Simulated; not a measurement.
# Si4Ru2Pr2, PBE: a self-consistent calculation at fixed positions

Program: an electronic-structure code (development build), plane waves with its own PAW datasets. The cell is strained, with displaced atoms. It was generated, and needn't be a real material.

## Input

Lengths are in Å, energies in eV and positions fractional. Keys for the starting density, mixing and convergence are left out.

```yaml
crystal:
  lattice:
    - [4.534558, 0.041185, -0.003364]
    - [0.037362, 4.153576, -0.060981]
    - [-1.790461, -0.137729, 8.128747]
  atoms:
    - { symbol: Si, position: [0.028567, 0.241371, 0.086305] }
    - { symbol: Si, position: [0.972994, 0.75466, 0.901614] }
    - { symbol: Ru, position: [0.112015, 0.248276, 0.38586] }
    - { symbol: Ru, position: [0.887552, 0.752984, 0.616371] }
    - { symbol: Pr, position: [0.404757, 0.25439, 0.794116] }
    - { symbol: Pr, position: [0.587357, 0.755263, 0.202809] }
    - { symbol: Si, position: [0.67413, 0.246885, 0.492234] }
    - { symbol: Si, position: [0.329699, 0.735814, 0.516088] }
kpoints:
  mp_grid: { grid: [4, 4, 3], shift: [0.0, 0.5, 0.5] }
magnetization:
  spin_polarized: false
scf:
  occupations: { method: fermi_dirac }
  lower_state_search: "off"
hamiltonian:
  pseudopotentials: { kind: paw }
  xc: pbe
basis:
  ecutwfc: 420
```

## Result

- Free energy: -28175.1467 eV per cell, -3521.8933 eV per atom (its zero depends on the PAW datasets)
- Energy extrapolated to zero smearing: -28174.7226 eV per cell
- Valence electrons: 74
- k-points at the start of the run: 24
- Spin: not polarised

Electrons near each atom are the smooth valence density's integral over a sphere (radii in Å: Si 1.40, Ru 1.40, Pr 1.40). The spheres may overlap, only waves up to 11 Å⁻¹ are summed, and the values aren't ionic charges.

| Atom | Electrons |
|---|---|
| Si 1 | 3.36 |
| Si 2 | 3.46 |
| Ru 3 | 15.39 |
| Ru 4 | 15.49 |
| Pr 5 | 10.42 |
| Pr 6 | 10.39 |
| Si 7 | 3.85 |
| Si 8 | 3.86 |

Long-wave Fourier components of the smooth valence density, as its integral over the cell times exp(-iG·r), in electrons:

| h k l | d, Å | Re | Im |
|---|---|---|---|
| 0 0 1 | 8.125 | -16.9 | 0.61 |
| 1 0 0 | 4.428 | 7.24 | -0.34 |
| 1 0 -1 | 4.296 | -10.3 | -0.37 |
| 0 1 0 | 4.152 | 0.45 | -0.02 |
| 0 0 2 | 4.062 | -4.86 | -0.38 |
| 0 1 -1 | 3.742 | 3.53 | 0.58 |
| 0 1 1 | 3.653 | -3.51 | -0.21 |
| 1 0 1 | 3.577 | -14.3 | 0.27 |
| 1 0 -2 | 3.378 | -5.83 | -0.32 |
| 1 1 0 | 3.046 | -16.9 | 0.18 |
| 1 1 -1 | 3.026 | 25.5 | -0.21 |
| 1 -1 0 | 3.012 | 17.4 | 0.52 |
| 0 1 -2 | 2.948 | -23.2 | -0.07 |
| 1 -1 -1 | 2.946 | -24.8 | -0.61 |

This state isn't known to be the ground state.
